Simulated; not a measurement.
# H2Ge2Sr2Ga2, PBE: a self-consistent calculation at fixed positions

Program: an electronic-structure code (development build), plane waves with its own PAW datasets. The cell is strained, with displaced atoms. It was generated, and needn't be a real material.

## Input

Lengths are in Å, energies in eV and positions fractional. Keys for the starting density, mixing and convergence are left out.

```yaml
crystal:
  lattice:
    - [6.426689, 3.54379, -0.137191]
    - [-2.141086, 3.541808, -0.20161]
    - [0.038048, -0.253035, 5.135316]
  atoms:
    - { symbol: H, position: [0.335566, 0.000628, 0.91088] }
    - { symbol: H, position: [0.829208, 0.502656, 0.904313] }
    - { symbol: Ge, position: [0.169641, 0.496335, 0.442703] }
    - { symbol: Ge, position: [0.666765, 0.002948, 0.43947] }
    - { symbol: Sr, position: [0.008382, 0.004405, 0.995291] }
    - { symbol: Sr, position: [0.501042, 0.500614, 0.999152] }
    - { symbol: Ga, position: [0.332212, 0.002725, 0.552854] }
    - { symbol: Ga, position: [0.828321, 0.499764, 0.560284] }
kpoints:
  mp_grid: { grid: [3, 5, 4], shift: [0.0, 0.5, 0.5] }
magnetization:
  spin_polarized: false
scf:
  occupations: { method: fermi_dirac }
  lower_state_search: "off"
hamiltonian:
  pseudopotentials: { kind: paw }
  xc: pbe
basis:
  ecutwfc: 420
```

## Result

- Free energy: -23279.6448 eV per cell, -2909.9556 eV per atom (its zero depends on the PAW datasets)
- Energy extrapolated to zero smearing: -23279.6440 eV per cell
- Valence electrons: 76
- k-points at the start of the run: 30
- Spin: not polarised

Electrons near each atom are the smooth valence density's integral over a sphere (radii in Å: H 0.66, Ge 1.40, Sr 1.40, Ga 1.40). The spheres may overlap, only waves up to 11 Å⁻¹ are summed, and the values aren't ionic charges.

| Atom | Electrons |
|---|---|
| H 1 | 0.67 |
| H 2 | 0.68 |
| Ge 3 | 13.07 |
| Ge 4 | 13.08 |
| Sr 5 | 8.07 |
| Sr 6 | 8.08 |
| Ga 7 | 12.22 |
| Ga 8 | 12.23 |

Long-wave Fourier components of the smooth valence density, as its integral over the cell times exp(-iG·r), in electrons:

| h k l | d, Å | Re | Im |
|---|---|---|---|
| 1 0 0 | 7.329 | -0.52 | -0.34 |
| 0 0 1 | 5.115 | -27.7 | 0.24 |
| 1 0 -1 | 4.275 | 0.68 | -0.58 |
| 0 1 0 | 4.121 | 0.00 | -0.81 |
| 1 0 1 | 4.118 | 0.04 | 0.36 |
| 2 0 0 | 3.664 | -11.4 | -0.85 |
| 1 -1 0 | 3.659 | -9.58 | -0.34 |
| 1 1 0 | 3.529 | -10.1 | -0.57 |
| 0 1 -1 | 3.371 | 0.04 | 0.97 |
| 1 -1 1 | 3.073 | 38.7 | -1.82 |
| 0 1 1 | 3.068 | -0.15 | -0.06 |
| 1 1 -1 | 3.053 | 13.8 | -2.64 |
| 2 0 -1 | 3.037 | 39.4 | 1.58 |
| 2 0 1 | 2.924 | 14.5 | 1.58 |

This state isn't known to be the ground state.
